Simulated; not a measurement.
# CdMgC2O5, a composed functional: a self-consistent calculation at fixed positions

Program: an electronic-structure code (development build), plane waves with its own PAW datasets. The cell is a crystal's, with a point defect. It was generated, and needn't be a real material.

## Input

Lengths are in Å, energies in eV and positions fractional. Keys for the starting density, mixing and convergence are left out.

```yaml
crystal:
  lattice:
    - [2.338528, 4.105244, 0.113029]
    - [-2.48207, 4.188118, 0.115279]
    - [0.045391, -2.620591, 5.141892]
  atoms:
    - { symbol: Cd, position: [0.996315, 0.966458, 0.988183] }
    - { symbol: Mg, position: [0.535204, 0.513812, 0.538861] }
    - { symbol: C, position: [0.247155, 0.280459, 0.754335] }
    - { symbol: C, position: [0.779924, 0.748252, 0.263551] }
    - { symbol: O, position: [0.770152, 0.761727, 0.854039] }
    - { symbol: O, position: [0.336186, 0.732184, 0.831524] }
    - { symbol: O, position: [0.23679, 0.252899, 0.18967] }
    - { symbol: O, position: [0.691474, 0.247238, 0.14688] }
    - { symbol: O, position: [0.265223, 0.677742, 0.176182] }
kpoints:
  mp_grid: { grid: [5, 5, 4], shift: [0.0, 0.0, 0.0] }
magnetization:
  spin_polarized: false
scf:
  occupations: { method: fermi_dirac, width: 0.0231 }
  lower_state_search: "off"
hamiltonian:
  pseudopotentials: { kind: paw }
  xc: { exchange: { rpw86: 0.13, b88: 0.87 }, correlation: pbe }
basis:
  ecutwfc: 420
```

## Result

- Free energy: -13522.0816 eV per cell, -1502.4535 eV per atom (its zero depends on the PAW datasets)
- Energy extrapolated to zero smearing: -13522.0772 eV per cell
- Valence electrons: 68
- k-points at the start of the run: 51
- Spin: not polarised

Electrons near each atom are the smooth valence density's integral over a sphere (radii in Å: Cd 1.40, Mg 1.40, C 1.06, O 0.95). The spheres may overlap, only waves up to 11 Å⁻¹ are summed, and the values aren't ionic charges.

| Atom | Electrons |
|---|---|
| Cd 1 | 21.84 |
| Mg 2 | 9.24 |
| C 3 | 2.87 |
| C 4 | 2.82 |
| O 5 | 5.87 |
| O 6 | 5.68 |
| O 7 | 5.44 |
| O 8 | 5.69 |
| O 9 | 5.62 |

Long-wave Fourier components of the smooth valence density, as its integral over the cell times exp(-iG·r), in electrons:

| h k l | d, Å | Re | Im |
|---|---|---|---|
| 0 0 1 | 5.212 | 22.3 | -1.89 |
| 0 1 0 | 4.111 | 4.42 | 8.66 |
| 1 0 0 | 3.997 | 4.49 | -2.78 |
| 1 1 -1 | 3.949 | 6.06 | 7.53 |
| 1 1 0 | 3.745 | 20.8 | 4.17 |
| 0 1 -1 | 3.677 | 29.0 | 4.18 |
| 1 0 -1 | 3.593 | 20.7 | -0.37 |
| 0 1 1 | 2.911 | 10.8 | 4.49 |
| 1 0 1 | 2.870 | 16.3 | -2.81 |
| 1 1 -2 | 2.767 | 18.4 | 6.33 |
| 0 0 2 | 2.606 | 4.75 | -3.30 |
| 1 1 1 | 2.564 | 10.6 | 5.53 |
| 0 1 -2 | 2.482 | 17.5 | -4.35 |
| 1 0 -2 | 2.455 | 9.34 | 1.43 |

This state isn't known to be the ground state.
